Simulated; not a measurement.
# KCo2Se2, PBE with spin-orbit coupling: a self-consistent calculation at fixed positions

Program: an electronic-structure code (development build), plane waves with its own PAW datasets. The cell is a known structure type with other elements put in, at an estimated volume. It was generated, and needn't be a real material.

## Input

Lengths are in Å, energies in eV and positions fractional. Keys for the starting density, mixing and convergence are left out.

```yaml
crystal:
  lattice:
    - [0.0, 3.94529282, 0.0]
    - [3.94529282, 0.0, 0.0]
    - [1.97264691, 1.97264691, -6.7685766]
  atoms:
    - { symbol: K, position: [0.0, 0.0, 0.0] }
    - { symbol: Co, position: [0.75, 0.25, 0.5], spin: 3, spin_axis: [0.26945, 0.26945, -0.92455] }
    - { symbol: Co, position: [0.25, 0.75, 0.5], spin: 3, spin_axis: [0.26945, 0.26945, -0.92455] }
    - { symbol: Se, position: [0.35429, 0.35429, 0.29142] }
    - { symbol: Se, position: [0.64571, 0.64571, 0.70858] }
kpoints:
  mp_grid: { grid: [5, 5, 3], shift: [0.5, 0.5, 0.0] }
magnetization:
  noncollinear: true
  spin_orbit: true
scf:
  occupations: { method: fermi_dirac }
hamiltonian:
  pseudopotentials: { kind: paw_fr }
  xc: pbe
basis:
  ecutwfc: 420
```

## Result

- Free energy: -22731.3960 eV per cell, -4546.2792 eV per atom (its zero depends on the PAW datasets)
- Energy extrapolated to zero smearing: -22731.3158 eV per cell
- Valence electrons: 75
- k-points at the start of the run: 24
- Spin: spinor wavefunctions
- Total spin moment of the cell: about (2.4, 2.4, 0.0) μB

Electrons near each atom are the smooth valence density's integral over a sphere (radii in Å: K 1.40, Co 1.39, Se 1.40). The spheres may overlap, only waves up to 11 Å⁻¹ are summed, and the values aren't ionic charges. The spin moments are the program's own, under a smooth weight round each atom that overlaps its neighbours', so an atom can show some of a neighbour's spin and they needn't add up to the total.

| Atom | Electrons | Spin moment (x, y, z), μB |
|---|---|---|
| K 1 | 7.82 | 0.01, 0.01, 0.00 |
| Co 2 | 16.59 | 1.02, 1.02, -0.01 |
| Co 3 | 16.59 | 1.02, 1.02, -0.01 |
| Se 4 | 15.16 | 0.07, 0.07, 0.00 |
| Se 5 | 15.16 | 0.07, 0.07, 0.00 |

Long-wave Fourier components of the smooth valence density, as its integral over the cell times exp(-iG·r), in electrons:

| h k l | d, Å | Re | Im |
|---|---|---|---|
| 0 0 1 | 6.769 | -31.6 | 0.00 |
| 0 1 1 | 3.788 | -9.10 | 0.00 |
| 1 0 1 | 3.788 | -9.10 | 0.00 |
| 0 1 0 | 3.788 | -9.10 | 0.00 |
| 1 0 0 | 3.788 | -9.10 | 0.00 |
| 0 0 2 | 3.384 | 11.8 | 0.00 |
| 0 1 2 | 2.970 | 24.9 | 0.00 |
| 1 0 2 | 2.970 | 24.9 | 0.00 |
| 0 1 -1 | 2.970 | 24.9 | 0.00 |
| 1 0 -1 | 2.970 | 24.9 | 0.00 |
| 1 -1 0 | 2.790 | 1.26 | 0.00 |
| 1 1 1 | 2.790 | 1.26 | 0.00 |
| 1 1 2 | 2.579 | 22.4 | 0.00 |
| 1 -1 1 | 2.579 | 22.4 | 0.00 |

This state isn't known to be the ground state.
